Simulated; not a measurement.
# YbS2Na, r2SCAN: a self-consistent calculation at fixed positions

Program: an electronic-structure code (development build), plane waves with its own PAW datasets. The cell is a known structure type with other elements put in, at an estimated volume. It was generated, and needn't be a real material.

## Input

Lengths are in Å, energies in eV and positions fractional. Keys for the starting density, mixing and convergence are left out.

```yaml
crystal:
  lattice:
    - [3.942776, 0.0, 0.0]
    - [-1.971388, 3.41455, 0.0]
    - [-1.971388, 1.138183, 6.616338]
  atoms:
    - { symbol: Yb, position: [0.0, 0.0, 0.0] }
    - { symbol: S, position: [0.25741, 0.74259, 0.77223] }
    - { symbol: S, position: [0.74259, 0.25741, 0.22777] }
    - { symbol: Na, position: [0.5, 0.5, 0.5] }
kpoints:
  mp_grid: { grid: [5, 5, 3], shift: [0.0, 0.0, 0.0] }
magnetization:
  spin_polarized: false
scf:
  occupations: { method: fermi_dirac, width: 0.0665 }
  lower_state_search: standard
hamiltonian:
  pseudopotentials: { kind: paw }
  xc: r2scan
basis:
  ecutwfc: 500
```

## Result

- Free energy: -17113.4983 eV per cell, -4278.3746 eV per atom (its zero depends on the PAW datasets)
- Energy extrapolated to zero smearing: -17113.4546 eV per cell
- Valence electrons: 45
- k-points at the start of the run: 24
- Spin: not polarised

Electrons near each atom are the smooth valence density's integral over a sphere (radii in Å: Yb 1.40, S 1.32, Na 1.40). The spheres may overlap, only waves up to 11 Å⁻¹ are summed, and the values aren't ionic charges.

| Atom | Electrons |
|---|---|
| Yb 1 | 21.98 |
| S 2 | 5.39 |
| S 3 | 5.39 |
| Na 4 | 8.26 |

Long-wave Fourier components of the smooth valence density, as the integral over the cell of the density times exp(-iG·r), in electrons:

| h k l | d, Å | Re | Im |
|---|---|---|---|
| 0 0 1 | 6.616 | 14.9 | 0.00 |
| 0 1 0 | 3.365 | 10.1 | 0.00 |
| 1 0 0 | 3.365 | 10.1 | 0.00 |
| 1 -1 -1 | 3.365 | 10.1 | 0.00 |
| 0 0 2 | 3.308 | 18.2 | 0.00 |
| 0 1 1 | 3.229 | 17.9 | 0.00 |
| 1 0 -1 | 3.229 | 17.9 | 0.00 |
| 1 -1 0 | 3.229 | 17.9 | 0.00 |
| 0 1 -1 | 2.813 | 26.9 | 0.00 |
| 1 -1 -2 | 2.813 | 26.9 | 0.00 |
| 1 0 1 | 2.813 | 26.9 | 0.00 |
| 0 1 2 | 2.589 | 7.69 | 0.00 |
| 1 0 -2 | 2.589 | 7.69 | 0.00 |
| 1 -1 1 | 2.589 | 7.69 | 0.00 |

This state isn't known to be the ground state.
